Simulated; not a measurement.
# Y3Ag3Mg3, r2SCAN: a self-consistent calculation at fixed positions

Program: an electronic-structure code (development build), plane waves with its own PAW datasets. The cell is strained, with displaced atoms. It was generated, and needn't be a real material.

## Input

Lengths are in Å, energies in eV and positions fractional. Keys for the starting density, mixing and convergence are left out.

```yaml
crystal:
  lattice:
    - [3.902122, 6.860024, 0.118221]
    - [-3.965273, 6.896484, -0.06672]
    - [0.099894, 0.01606, 4.15845]
  atoms:
    - { symbol: "Y", position: [0.633839, 0.380072, 0.45267] }
    - { symbol: "Y", position: [0.397005, 0.985996, 0.427214] }
    - { symbol: "Y", position: [0.003645, 0.603231, 0.530859] }
    - { symbol: Ag, position: [0.334127, 0.343447, 0.013096] }
    - { symbol: Ag, position: [0.688356, 0.643305, 0.039172] }
    - { symbol: Ag, position: [0.99581, 0.987845, 0.498467] }
    - { symbol: Mg, position: [0.220167, 0.787082, 0.116273] }
    - { symbol: Mg, position: [0.73639, 0.028443, 0.995209] }
    - { symbol: Mg, position: [0.02599, 0.23997, 0.934614] }
kpoints:
  mp_grid: { grid: [3, 3, 4], shift: [0.0, 0.0, 0.5] }
magnetization:
  spin_polarized: false
scf:
  occupations: { method: fermi_dirac, width: 0.0421 }
  lower_state_search: "off"
hamiltonian:
  pseudopotentials: { kind: paw }
  xc: r2scan
basis:
  ecutwfc: 500
```

## Result

- Free energy: -40170.8534 eV per cell, -4463.4282 eV per atom (its zero depends on the PAW datasets)
- Energy extrapolated to zero smearing: -40170.8275 eV per cell
- Valence electrons: 120
- k-points at the start of the run: 18
- Spin: not polarised

Electrons near each atom are the smooth valence density's integral over a sphere (radii in Å: Y 1.40, Ag 1.40, Mg 1.40). The spheres may overlap, only waves up to 11 Å⁻¹ are summed, and the values aren't ionic charges.

| Atom | Electrons |
|---|---|
| Y 1 | 8.72 |
| Y 2 | 8.74 |
| Y 3 | 8.71 |
| Ag 4 | 18.10 |
| Ag 5 | 18.13 |
| Ag 6 | 18.31 |
| Mg 7 | 9.17 |
| Mg 8 | 8.94 |
| Mg 9 | 8.94 |

Long-wave Fourier components of the smooth valence density, as its integral over the cell times exp(-iG·r), in electrons:

| h k l | d, Å | Re | Im |
|---|---|---|---|
| 1 1 0 | 6.878 | 5.31 | 0.58 |
| 0 1 0 | 6.853 | 3.69 | -1.32 |
| 1 0 0 | 6.797 | 7.70 | 1.28 |
| 0 0 1 | 4.155 | 16.3 | -10.9 |
| 1 2 0 | 3.977 | 32.4 | 2.90 |
| 2 1 0 | 3.944 | 27.5 | -0.17 |
| 1 -1 0 | 3.930 | 25.0 | -6.15 |
| 1 0 1 | 3.618 | -19.8 | 8.54 |
| 0 1 -1 | 3.613 | -25.8 | -4.59 |
| 1 1 1 | 3.569 | -20.4 | -3.95 |
| 1 1 -1 | 3.544 | -16.2 | 4.11 |
| 0 1 1 | 3.495 | -9.28 | -5.39 |
| 1 0 -1 | 3.476 | -13.8 | -8.07 |
| 2 2 0 | 3.439 | -1.68 | 5.03 |

This state isn't known to be the ground state.
